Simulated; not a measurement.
# CsAgF3, a composed functional: a self-consistent calculation at fixed positions

Program: an electronic-structure code (development build), plane waves with its own PAW datasets. The cell is a known structure type with other elements put in, at an estimated volume, with no exact symmetry. It was generated, and needn't be a real material.

## Input

Lengths are in Å, energies in eV and positions fractional. Keys for the starting density, mixing and convergence are left out.

```yaml
crystal:
  lattice:
    - [4.33198613, -0.07067512, 0.01478993]
    - [-0.07067512, 4.25335408, -0.0977003]
    - [0.01478993, -0.0977003, 4.31441912]
  atoms:
    - { symbol: Cs, position: [0.961857, 0.967126, 0.984881] }
    - { symbol: Ag, position: [0.536235, 0.46729, 0.475541] }
    - { symbol: F, position: [0.002963, 0.490921, 0.502968] }
    - { symbol: F, position: [0.521782, 0.98047, 0.483762] }
    - { symbol: F, position: [0.476441, 0.494985, 0.977735] }
kpoints:
  mp_grid: { grid: [4, 4, 4], shift: [0.5, 0.5, 0.5] }
magnetization:
  spin_polarized: false
scf:
  occupations: { method: cold, width: 0.0548 }
  lower_state_search: "off"
hamiltonian:
  pseudopotentials: { kind: paw }
  xc: { exchange: { rpbe: 0.54, slater: 0.46 }, correlation: lyp }
basis:
  ecutwfc: 420
```

## Result

- Free energy: -15471.3739 eV per cell, -3094.2748 eV per atom (its zero depends on the PAW datasets)
- Energy extrapolated to zero smearing: -15471.3726 eV per cell
- Valence electrons: 49
- k-points at the start of the run: 32
- Spin: not polarised

Electrons near each atom are the smooth valence density's integral over a sphere (radii in Å: Cs 1.40, Ag 1.40, F 0.96). The spheres may overlap, only waves up to 11 Å⁻¹ are summed, and the values aren't ionic charges.

| Atom | Electrons |
|---|---|
| Cs 1 | 6.73 |
| Ag 2 | 18.12 |
| F 3 | 6.68 |
| F 4 | 6.67 |
| F 5 | 6.67 |

Long-wave Fourier components of the smooth valence density, as its integral over the cell times exp(-iG·r), in electrons:

| h k l | d, Å | Re | Im |
|---|---|---|---|
| 1 0 0 | 4.330 | -16.0 | 4.45 |
| 0 0 1 | 4.311 | -16.2 | -1.48 |
| 0 1 0 | 4.248 | -16.1 | -1.84 |
| 0 1 -1 | 3.097 | 10.4 | 1.92 |
| 1 -1 0 | 3.083 | 9.36 | -2.76 |
| 1 0 1 | 3.064 | 10.3 | -1.48 |
| 1 0 -1 | 3.046 | 9.08 | -5.62 |
| 1 1 0 | 2.984 | 9.62 | 1.84 |
| 0 1 1 | 2.959 | 9.16 | 3.29 |
| 1 -1 1 | 2.553 | 5.98 | 3.32 |
| 1 1 -1 | 2.486 | 5.63 | 2.43 |
| 1 -1 -1 | 2.465 | 7.03 | 3.72 |
| 1 1 1 | 2.422 | 5.03 | 1.48 |
| 2 0 0 | 2.165 | 21.8 | -3.72 |

This state isn't known to be the ground state.
